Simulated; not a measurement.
# K2BrF6, Hartree-Fock: a self-consistent calculation at fixed positions

Program: an electronic-structure code (development build), plane waves with its own PAW datasets. The cell is a crystal's, with a point defect. It was generated, and needn't be a real material.

## Input

Lengths are in Å, energies in eV and positions fractional. Keys for the starting density, mixing and convergence are left out.

```yaml
crystal:
  lattice:
    - [2.982958, 5.311363, 0.037482]
    - [-2.967139, 5.30223, -0.050163]
    - [0.071264, -0.005953, 4.914393]
  atoms:
    - { symbol: K, position: [0.320627, 0.345423, 0.695584] }
    - { symbol: K, position: [0.642612, 0.695808, 0.289293] }
    - { symbol: Br, position: [4.1e-05, 0.000245, 0.98565] }
    - { symbol: F, position: [0.133602, 0.165919, 0.215385] }
    - { symbol: F, position: [0.662916, 0.165558, 0.223713] }
    - { symbol: F, position: [0.165335, 0.684243, 0.218875] }
    - { symbol: F, position: [0.321952, 0.845119, 0.783494] }
    - { symbol: F, position: [0.850719, 0.851899, 0.798481] }
    - { symbol: F, position: [0.862727, 0.304808, 0.755098] }
kpoints:
  mp_grid: { grid: [2, 2, 2], shift: [0, 0, 0] }
magnetization:
  spin_polarized: false
scf:
  occupations: { method: methfessel_paxton, width: 0.0111 }
hamiltonian:
  pseudopotentials: { kind: paw }
  xc: hf
basis:
  ecutwfc: 420
```

## Result

The hybrid ran on the mesh above. Its free energy and density were then corrected to a 4×4×4 mesh, by adding the change that a PBE run showed between the two meshes.

- Free energy: -10576.1084 eV per cell, -1175.1232 eV per atom (its zero depends on the PAW datasets)
- Valence electrons: 67
- k-points at the start of the run: 8
- Spin: not polarised

Electrons near each atom are the smooth valence density's integral over a sphere (radii in Å: K 1.40, Br 1.40, F 0.96). The spheres may overlap, only waves up to 11 Å⁻¹ are summed, and the values aren't ionic charges.

| Atom | Electrons |
|---|---|
| K 1 | 7.77 |
| K 2 | 7.78 |
| Br 3 | 6.43 |
| F 4 | 6.79 |
| F 5 | 6.79 |
| F 6 | 6.76 |
| F 7 | 6.81 |
| F 8 | 6.81 |
| F 9 | 6.76 |

Long-wave Fourier components of the smooth valence density, as its integral over the cell times exp(-iG·r), in electrons:

| h k l | d, Å | Re | Im |
|---|---|---|---|
| 1 1 0 | 5.307 | 6.95 | -0.15 |
| 1 0 0 | 5.196 | 6.59 | -1.45 |
| 0 1 0 | 5.182 | 7.65 | -0.11 |
| 0 0 1 | 4.913 | 7.54 | -0.08 |
| 1 0 1 | 3.614 | 7.55 | 2.33 |
| 0 1 -1 | 3.614 | 5.87 | 1.53 |
| 1 1 -1 | 3.610 | 5.79 | 0.35 |
| 1 1 1 | 3.601 | 5.58 | 0.80 |
| 1 0 -1 | 3.527 | 4.99 | -2.32 |
| 0 1 1 | 3.519 | 7.85 | 1.75 |
| 2 1 0 | 3.045 | 2.02 | -1.68 |
| 1 2 0 | 3.037 | 2.05 | -0.80 |
| 1 -1 0 | 2.974 | 1.14 | 4.01 |
| 2 2 0 | 2.653 | -20.5 | 0.57 |

This state isn't known to be the ground state.
